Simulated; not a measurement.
# Ca4Si4Zn4, PBE: a self-consistent calculation at fixed positions

Program: an electronic-structure code (development build), plane waves with its own PAW datasets. The cell is a known structure type with other elements put in, at an estimated volume. It was generated, and needn't be a real material.

## Input

Lengths are in Å, energies in eV and positions fractional. Keys for the starting density, mixing and convergence are left out.

```yaml
crystal:
  lattice:
    - [7.422234, 0.0, 0.0]
    - [0.0, 4.398878, 0.0]
    - [0.0, 0.0, 8.271088]
  atoms:
    - { symbol: Ca, position: [0.01955, 0.25, 0.68067] }
    - { symbol: Ca, position: [0.48045, 0.75, 0.18067] }
    - { symbol: Ca, position: [0.51955, 0.25, 0.81933] }
    - { symbol: Ca, position: [0.98045, 0.75, 0.31933] }
    - { symbol: Si, position: [0.27059, 0.25, 0.3856] }
    - { symbol: Si, position: [0.22941, 0.75, 0.8856] }
    - { symbol: Si, position: [0.77059, 0.25, 0.1144] }
    - { symbol: Si, position: [0.72941, 0.75, 0.6144] }
    - { symbol: Zn, position: [0.14414, 0.25, 0.06382] }
    - { symbol: Zn, position: [0.35586, 0.75, 0.56382] }
    - { symbol: Zn, position: [0.64414, 0.25, 0.43618] }
    - { symbol: Zn, position: [0.85586, 0.75, 0.93618] }
kpoints:
  mp_grid: { grid: [3, 4, 2], shift: [0.5, 0.5, 0.5] }
magnetization:
  spin_polarized: false
scf:
  occupations: { method: fermi_dirac }
  lower_state_search: "off"
hamiltonian:
  pseudopotentials: { kind: paw }
  xc: pbe
basis:
  ecutwfc: 420
```

## Result

- Free energy: -23091.2841 eV per cell, -1924.2737 eV per atom (its zero depends on the PAW datasets)
- Energy extrapolated to zero smearing: -23091.2405 eV per cell
- Valence electrons: 104
- k-points at the start of the run: 4
- Spin: not polarised

Electrons near each atom are the smooth valence density's integral over a sphere (radii in Å: Ca 1.40, Si 1.40, Zn 1.40). The spheres may overlap, only waves up to 11 Å⁻¹ are summed, and the values aren't ionic charges.

| Atom | Electrons |
|---|---|
| Ca 1 | 8.42 |
| Ca 2 | 8.42 |
| Ca 3 | 8.42 |
| Ca 4 | 8.42 |
| Si 5 | 3.13 |
| Si 6 | 3.13 |
| Si 7 | 3.13 |
| Si 8 | 3.13 |
| Zn 9 | 11.10 |
| Zn 10 | 11.10 |
| Zn 11 | 11.10 |
| Zn 12 | 11.10 |

Long-wave Fourier components of the smooth valence density, as the integral over the cell of the density times exp(-iG·r), in electrons:

| h k l | d, Å | Re | Im |
|---|---|---|---|
| 1 0 1 | 5.524 | 11.7 | 0.00 |
| 1 0 -1 | 5.524 | 11.7 | 0.00 |
| 0 0 2 | 4.136 | 10.3 | 0.00 |
| 0 1 1 | 3.884 | 4.39 | 0.00 |
| 0 1 -1 | 3.884 | -4.39 | 0.00 |
| 2 0 0 | 3.711 | 9.55 | 0.00 |
| 1 0 2 | 3.613 | -16.5 | 0.00 |
| 1 0 -2 | 3.613 | 16.5 | 0.00 |
| 1 1 1 | 3.441 | -20.3 | 0.00 |
| 1 1 -1 | 3.441 | -20.3 | 0.00 |
| 1 -1 1 | 3.441 | 20.3 | 0.00 |
| 1 -1 -1 | 3.441 | 20.3 | 0.00 |
| 2 0 1 | 3.386 | -7.10 | 0.00 |
| 2 0 -1 | 3.386 | 7.10 | 0.00 |

This state isn't known to be the ground state.
